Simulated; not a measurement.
# MnNbF6, PBEsol +U: a self-consistent calculation at fixed positions

Program: an electronic-structure code (development build), plane waves with its own PAW datasets. The cell matches entry 1507759 of the Crystallography Open Database, at 0.980 times its volume per atom.

## Input

Lengths are in Å, energies in eV and positions fractional. Keys for the starting density, mixing and convergence are left out.

```yaml
crystal:
  lattice:
    - [2.6747697, 1.54428338, 4.76806384]
    - [-2.6747697, 1.54428338, 4.76806384]
    - [0.0, -3.08855682, 4.76806384]
  atoms:
    - { symbol: Mn, position: [0.5, 0.5, 0.5], spin: 4.5 }
    - { symbol: Nb, position: [0.0, 0.0, 0.0], spin: -1.0 }
    - { symbol: F, position: [0.3427, 0.1392, 0.7608] }
    - { symbol: F, position: [0.7608, 0.3427, 0.1392] }
    - { symbol: F, position: [0.1392, 0.7608, 0.3427] }
    - { symbol: F, position: [0.6573, 0.8608, 0.2392] }
    - { symbol: F, position: [0.2392, 0.6573, 0.8608] }
    - { symbol: F, position: [0.8608, 0.2392, 0.6573] }
kpoints:
  mp_grid: { grid: [4, 4, 4], shift: [0.5, 0.5, 0.5] }
magnetization:
  spin_polarized: true
scf:
  occupations: { method: fermi_dirac }
  lower_state_search: "off"
hamiltonian:
  pseudopotentials: { kind: paw }
  xc: pbesol
  hubbard:
    projectors: all-electron-ortho-atomic
    sites: [{ species: Mn, l: d, u_eff: 5.28 }]
basis:
  ecutwfc: 420
```

## Result

- Free energy: -13171.0198 eV per cell, -1646.3775 eV per atom (its zero depends on the PAW datasets)
- Energy extrapolated to zero smearing: -13170.9308 eV per cell
- Valence electrons: 70
- k-points at the start of the run: 12
- Spin: collinear
- Total spin moment of the cell: about 4.0 μB

Electrons near each atom are the smooth valence density's integral over a sphere (radii in Å: Mn 1.40, Nb 1.40, F 0.96). The spheres may overlap, only waves up to 11 Å⁻¹ are summed, and the values aren't ionic charges. The spin moments are the program's own, from other spheres that don't overlap.

| Atom | Electrons | Spin moment, μB |
|---|---|---|
| Mn 1 | 14.13 | 4.22 |
| Nb 2 | 12.04 | -0.45 |
| F 3 | 6.75 | 0.00 |
| F 4 | 6.75 | 0.00 |
| F 5 | 6.75 | 0.00 |
| F 6 | 6.75 | 0.00 |
| F 7 | 6.75 | 0.00 |
| F 8 | 6.75 | 0.00 |

Eigenvalues of the Hubbard occupation matrices (spin up; spin down):

- Mn 1 3d: 0.99 0.99 1.00 1.00 1.00; 0.02 0.02 0.02 0.07 0.07

Long-wave Fourier components of the smooth valence density, as the integral over the cell of the density times exp(-iG·r), in electrons:

| h k l | d, Å | Re | Im |
|---|---|---|---|
| 1 1 1 | 4.768 | -1.24 | 0.00 |
| 0 1 0 | 4.407 | -1.11 | 0.00 |
| 1 0 0 | 4.407 | -1.11 | 0.00 |
| 0 0 1 | 4.407 | -1.11 | 0.00 |
| 0 1 1 | 3.888 | 27.3 | 0.00 |
| 1 0 1 | 3.888 | 27.3 | 0.00 |
| 1 1 0 | 3.888 | 27.3 | 0.00 |
| 1 2 1 | 2.831 | 9.88 | 0.00 |
| 2 1 1 | 2.831 | 9.88 | 0.00 |
| 1 1 2 | 2.831 | 9.88 | 0.00 |
| 0 1 -1 | 2.675 | 2.15 | 0.00 |
| 1 0 -1 | 2.675 | 2.15 | 0.00 |
| 1 -1 0 | 2.675 | 2.15 | 0.00 |
| 1 2 2 | 2.434 | -4.79 | 0.00 |

This state isn't known to be the ground state.
